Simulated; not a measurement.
# Mo2Cl6, PBE with spin-orbit coupling: a self-consistent calculation at fixed positions

Program: an electronic-structure code (development build), plane waves with its own PAW datasets. The cell is strained, with displaced atoms. It was generated, and needn't be a real material. It carries a charge of -1 e.

## Input

Lengths are in Å, energies in eV and positions fractional. Keys for the starting density, mixing and convergence are left out.

```yaml
crystal:
  lattice:
    - [3.128939, 5.068344, -0.086435]
    - [2.99262, -4.983126, 0.020386]
    - [4.21603, 0.123429, -6.219577]
  atoms:
    - { symbol: Mo, position: [0.126613, 0.848368, 0.993076], spin: 2, spin_axis: [0.56102, 0.01642, -0.82764] }
    - { symbol: Mo, position: [0.865988, 0.149396, 0.000546], spin: 2, spin_axis: [0.56102, 0.01642, -0.82764] }
    - { symbol: Cl, position: [0.670469, 0.335445, 0.769715] }
    - { symbol: Cl, position: [0.674749, 0.329056, 0.218188] }
    - { symbol: Cl, position: [0.339981, 0.678126, 0.223225] }
    - { symbol: Cl, position: [0.328077, 0.672672, 0.773851] }
    - { symbol: Cl, position: [0.006047, 0.009196, 0.718405] }
    - { symbol: Cl, position: [0.000663, 0.996213, 0.267847] }
kpoints:
  mp_grid: { grid: [4, 4, 3], shift: [0.0, 0.5, 0.5] }
magnetization:
  noncollinear: true
  spin_orbit: true
scf:
  occupations: { method: fermi_dirac, width: 0.1287 }
hamiltonian:
  pseudopotentials: { kind: paw_fr }
  xc: pbe
total_charge: -1
basis:
  ecutwfc: 420
```

## Result

- Free energy: -16391.2656 eV per cell, -2048.9082 eV per atom (its zero depends on the PAW datasets)
- Energy extrapolated to zero smearing: -16391.1358 eV per cell
- Valence electrons: 71
- k-points at the start of the run: 48
- Spin: spinor wavefunctions
- Total spin moment of the cell: about (0.0, 0.0, -0.1) μB

Electrons near each atom are the smooth valence density's integral over a sphere (radii in Å: Mo 1.40, Cl 1.28). The spheres may overlap, only waves up to 11 Å⁻¹ are summed, and the values aren't ionic charges. The spin moments are the program's own, under a smooth weight round each atom that overlaps its neighbours', so an atom can show some of a neighbour's spin and they needn't add up to the total.

| Atom | Electrons | Spin moment (x, y, z), μB |
|---|---|---|
| Mo 1 | 12.54 | 0.74, 0.06, 0.39 |
| Mo 2 | 12.56 | -0.72, -0.06, -0.43 |
| Cl 3 | 6.23 | 0.01, 0.00, 0.01 |
| Cl 4 | 6.31 | 0.01, 0.00, 0.01 |
| Cl 5 | 6.24 | -0.02, 0.00, -0.01 |
| Cl 6 | 6.30 | -0.01, 0.00, -0.01 |
| Cl 7 | 6.26 | 0.01, 0.00, 0.00 |
| Cl 8 | 6.27 | 0.00, 0.00, 0.00 |

Long-wave Fourier components of the smooth valence density, as the integral over the cell of the density times exp(-iG·r), in electrons:

| h k l | d, Å | Re | Im |
|---|---|---|---|
| 0 0 1 | 6.173 | 25.7 | 0.50 |
| 1 0 1 | 5.138 | 12.5 | 0.89 |
| 1 -1 0 | 5.024 | -5.02 | -0.14 |
| 0 1 1 | 4.995 | 9.58 | -0.08 |
| 1 0 0 | 4.517 | 14.5 | 0.34 |
| 0 1 0 | 4.478 | 12.6 | 0.15 |
| 1 -1 1 | 3.937 | -6.01 | -0.14 |
| 1 -1 -1 | 3.857 | -7.04 | 0.00 |
| 1 0 2 | 3.552 | 12.9 | 0.56 |
| 0 1 2 | 3.475 | 8.57 | -0.05 |
| 0 0 2 | 3.086 | -4.81 | -0.63 |
| 1 1 1 | 3.002 | 16.5 | 0.74 |
| 0 1 -1 | 2.986 | 6.85 | 0.22 |
| 1 0 -1 | 2.980 | 7.80 | 0.04 |

This state isn't known to be the ground state.
